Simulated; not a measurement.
# Sc2Ag3Sn3, a composed functional: a self-consistent calculation at fixed positions

Program: an electronic-structure code (development build), plane waves with its own PAW datasets. The cell is a crystal's, with a point defect. It was generated, and needn't be a real material.

## Input

Lengths are in Å, energies in eV and positions fractional. Keys for the starting density, mixing and convergence are left out.

```yaml
crystal:
  lattice:
    - [3.408984, 6.011719, 0.009608]
    - [-3.468406, 6.046026, 0.015189]
    - [-0.003419, 0.008772, 4.335576]
  atoms:
    - { symbol: Sc, position: [0.404067, 0.046661, 0.503761] }
    - { symbol: Sc, position: [0.035476, 0.520276, 0.464635] }
    - { symbol: Ag, position: [0.238441, 0.776856, 0.898291] }
    - { symbol: Ag, position: [0.790335, 0.956232, 0.97396] }
    - { symbol: Ag, position: [0.991468, 0.244052, 0.933257] }
    - { symbol: Sn, position: [0.658191, 0.642249, 0.042645] }
    - { symbol: Sn, position: [0.265959, 0.382626, 0.950055] }
    - { symbol: Sn, position: [0.988461, 0.00421, 0.517984] }
kpoints:
  mp_grid: { grid: [2, 2, 3], shift: [0, 0, 0] }
magnetization:
  spin_polarized: false
scf:
  occupations: { method: fermi_dirac }
hamiltonian:
  pseudopotentials: { kind: paw }
  xc:
    exchange: pbe
    correlation: pbe
    exx: [{ coeff: 0.156, omega: 1.082 }, { coeff: 0.032 }]
basis:
  ecutwfc: 420
```

## Result

The hybrid ran on the mesh above. Its free energy and density were then corrected to a 3×3×4 mesh, by adding the change that a PBE run showed between the two meshes.

- Free energy: -45126.5311 eV per cell, -5640.8164 eV per atom (its zero depends on the PAW datasets)
- Valence electrons: 121
- k-points at the start of the run: 8
- Spin: not polarised

Electrons near each atom are the smooth valence density's integral over a sphere (radii in Å: Sc 1.40, Ag 1.40, Sn 1.40). The spheres may overlap, only waves up to 11 Å⁻¹ are summed, and the values aren't ionic charges.

| Atom | Electrons |
|---|---|
| Sc 1 | 9.43 |
| Sc 2 | 9.72 |
| Ag 3 | 18.43 |
| Ag 4 | 18.23 |
| Ag 5 | 18.44 |
| Sn 6 | 12.35 |
| Sn 7 | 12.65 |
| Sn 8 | 12.64 |

Long-wave Fourier components of the smooth valence density, as its integral over the cell times exp(-iG·r), in electrons:

| h k l | d, Å | Re | Im |
|---|---|---|---|
| 1 1 0 | 6.029 | 1.63 | -2.38 |
| 0 1 0 | 5.999 | 15.0 | 3.80 |
| 1 0 0 | 5.948 | 28.0 | -7.90 |
| 0 0 1 | 4.335 | 35.3 | 18.1 |
| 1 1 1 | 3.527 | 8.18 | 8.21 |
| 0 1 1 | 3.520 | -4.47 | 10.5 |
| 1 1 -1 | 3.513 | 7.93 | -12.2 |
| 0 1 -1 | 3.508 | -6.40 | -1.50 |
| 1 0 1 | 3.505 | 11.6 | 13.7 |
| 1 0 -1 | 3.503 | -9.16 | -0.78 |
| 1 2 0 | 3.485 | 11.9 | 23.2 |
| 2 1 0 | 3.455 | 12.2 | -6.83 |
| 1 -1 0 | 3.439 | 7.02 | 23.8 |
| 2 2 0 | 3.014 | -3.48 | -8.00 |

This state isn't known to be the ground state.
